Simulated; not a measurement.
# NaSe2Bi, PBE: a self-consistent calculation at fixed positions

Program: an electronic-structure code (development build), plane waves with its own PAW datasets. The cell is a known structure type with other elements put in, then strained and with its atoms displaced. It was generated, and needn't be a real material.

## Input

Lengths are in Å, energies in eV and positions fractional. Keys for the starting density, mixing and convergence are left out.

```yaml
crystal:
  lattice:
    - [4.033514, -0.008169, 0.030137]
    - [-2.023832, 3.574446, -0.063082]
    - [-1.966282, 1.097011, 6.919022]
  atoms:
    - { symbol: Na, position: [0.536462, 0.506557, 0.506905] }
    - { symbol: Se, position: [0.253551, 0.742805, 0.778514] }
    - { symbol: Se, position: [0.74064, 0.257211, 0.220631] }
    - { symbol: Bi, position: [0.001444, 0.032458, 0.992705] }
kpoints:
  mp_grid: { grid: [5, 5, 3], shift: [0.0, 0.0, 0.5] }
magnetization:
  spin_polarized: false
scf:
  occupations: { method: fermi_dirac }
  lower_state_search: "off"
hamiltonian:
  pseudopotentials: { kind: paw }
  xc: pbe
basis:
  ecutwfc: 420
```

## Result

- Free energy: -24823.5124 eV per cell, -6205.8781 eV per atom (its zero depends on the PAW datasets)
- Energy extrapolated to zero smearing: -24823.5117 eV per cell
- Valence electrons: 56
- k-points at the start of the run: 38
- Spin: not polarised

Electrons near each atom are the smooth valence density's integral over a sphere (radii in Å: Na 1.40, Se 1.40, Bi 1.40). The spheres may overlap, only waves up to 11 Å⁻¹ are summed, and the values aren't ionic charges.

| Atom | Electrons |
|---|---|
| Na 1 | 8.25 |
| Se 2 | 15.12 |
| Se 3 | 15.08 |
| Bi 4 | 12.76 |

Long-wave Fourier components of the smooth valence density, as the integral over the cell of the density times exp(-iG·r), in electrons:

| h k l | d, Å | Re | Im |
|---|---|---|---|
| 0 0 1 | 6.948 | 10.0 | 0.95 |
| 0 1 0 | 3.534 | 0.81 | -1.51 |
| 0 0 2 | 3.474 | -6.34 | 0.09 |
| 1 0 0 | 3.457 | 1.20 | 1.50 |
| 1 -1 -1 | 3.453 | -0.33 | 2.28 |
| 1 -1 0 | 3.360 | -7.94 | -0.04 |
| 0 1 1 | 3.349 | -7.64 | -2.03 |
| 1 0 -1 | 3.323 | -7.59 | -2.12 |
| 0 1 -1 | 2.983 | 35.4 | -1.96 |
| 1 0 1 | 2.908 | 34.8 | -1.04 |
| 1 -1 -2 | 2.880 | 34.4 | 0.36 |
| 1 -1 1 | 2.724 | -4.74 | 3.03 |
| 1 0 -2 | 2.684 | -5.77 | 0.12 |
| 0 1 2 | 2.675 | -5.70 | 0.00 |

This state isn't known to be the ground state.
